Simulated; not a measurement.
# Nd2Pd2P2, a composed functional: a self-consistent calculation at fixed positions

Program: an electronic-structure code (development build), plane waves with its own PAW datasets. The cell is strained, with displaced atoms. It was generated, and needn't be a real material.

## Input

Lengths are in Å, energies in eV and positions fractional. Keys for the starting density, mixing and convergence are left out.

```yaml
crystal:
  lattice:
    - [1.96312, 3.624868, 0.085791]
    - [-2.199466, 3.761323, 0.0455]
    - [0.073312, 0.137923, 7.506147]
  atoms:
    - { symbol: Nd, position: [0.07776, 0.938225, 0.49858] }
    - { symbol: Nd, position: [0.068154, 0.960183, 0.021686] }
    - { symbol: Pd, position: [0.639615, 0.626514, 0.74599] }
    - { symbol: Pd, position: [0.305977, 0.332935, 0.274462] }
    - { symbol: P, position: [0.369939, 0.260726, 0.789461] }
    - { symbol: P, position: [0.665262, 0.701857, 0.214857] }
kpoints:
  mp_grid: { grid: [5, 5, 3], shift: [0.0, 0.5, 0.5] }
magnetization:
  spin_polarized: false
scf:
  occupations: { method: fermi_dirac }
  lower_state_search: "off"
hamiltonian:
  pseudopotentials: { kind: paw }
  xc: { exchange: { rpbe: 0.42, slater: 0.58 }, correlation: pbe }
basis:
  ecutwfc: 420
```

## Result

- Free energy: -29583.1826 eV per cell, -4930.5304 eV per atom (its zero depends on the PAW datasets)
- Energy extrapolated to zero smearing: -29582.5928 eV per cell
- Valence electrons: 74
- k-points at the start of the run: 38
- Spin: not polarised

Electrons near each atom are the smooth valence density's integral over a sphere (radii in Å: Nd 1.40, Pd 1.40, P 1.39). The spheres may overlap, only waves up to 11 Å⁻¹ are summed, and the values aren't ionic charges.

| Atom | Electrons |
|---|---|
| Nd 1 | 11.60 |
| Nd 2 | 11.70 |
| Pd 3 | 17.51 |
| Pd 4 | 17.57 |
| P 5 | 4.68 |
| P 6 | 4.88 |

Long-wave Fourier components of the smooth valence density, as its integral over the cell times exp(-iG·r), in electrons:

| h k l | d, Å | Re | Im |
|---|---|---|---|
| 0 0 1 | 7.501 | -1.06 | -1.59 |
| 0 0 2 | 3.751 | -14.6 | 1.40 |
| 0 1 0 | 3.725 | -1.35 | 3.06 |
| 1 1 0 | 3.685 | 2.77 | -5.42 |
| 1 0 0 | 3.523 | -1.66 | -8.93 |
| 1 1 1 | 3.357 | 19.1 | 3.98 |
| 0 1 -1 | 3.337 | 16.5 | 3.55 |
| 0 1 1 | 3.336 | -14.0 | -2.78 |
| 1 1 -1 | 3.260 | -18.1 | -7.24 |
| 1 0 1 | 3.233 | -17.7 | -3.01 |
| 1 0 -1 | 3.146 | 18.2 | 6.79 |
| 1 1 2 | 2.679 | 15.7 | -2.10 |
| 0 1 -2 | 2.643 | 18.1 | 6.93 |
| 0 1 2 | 2.643 | 27.3 | 2.11 |

This state isn't known to be the ground state.
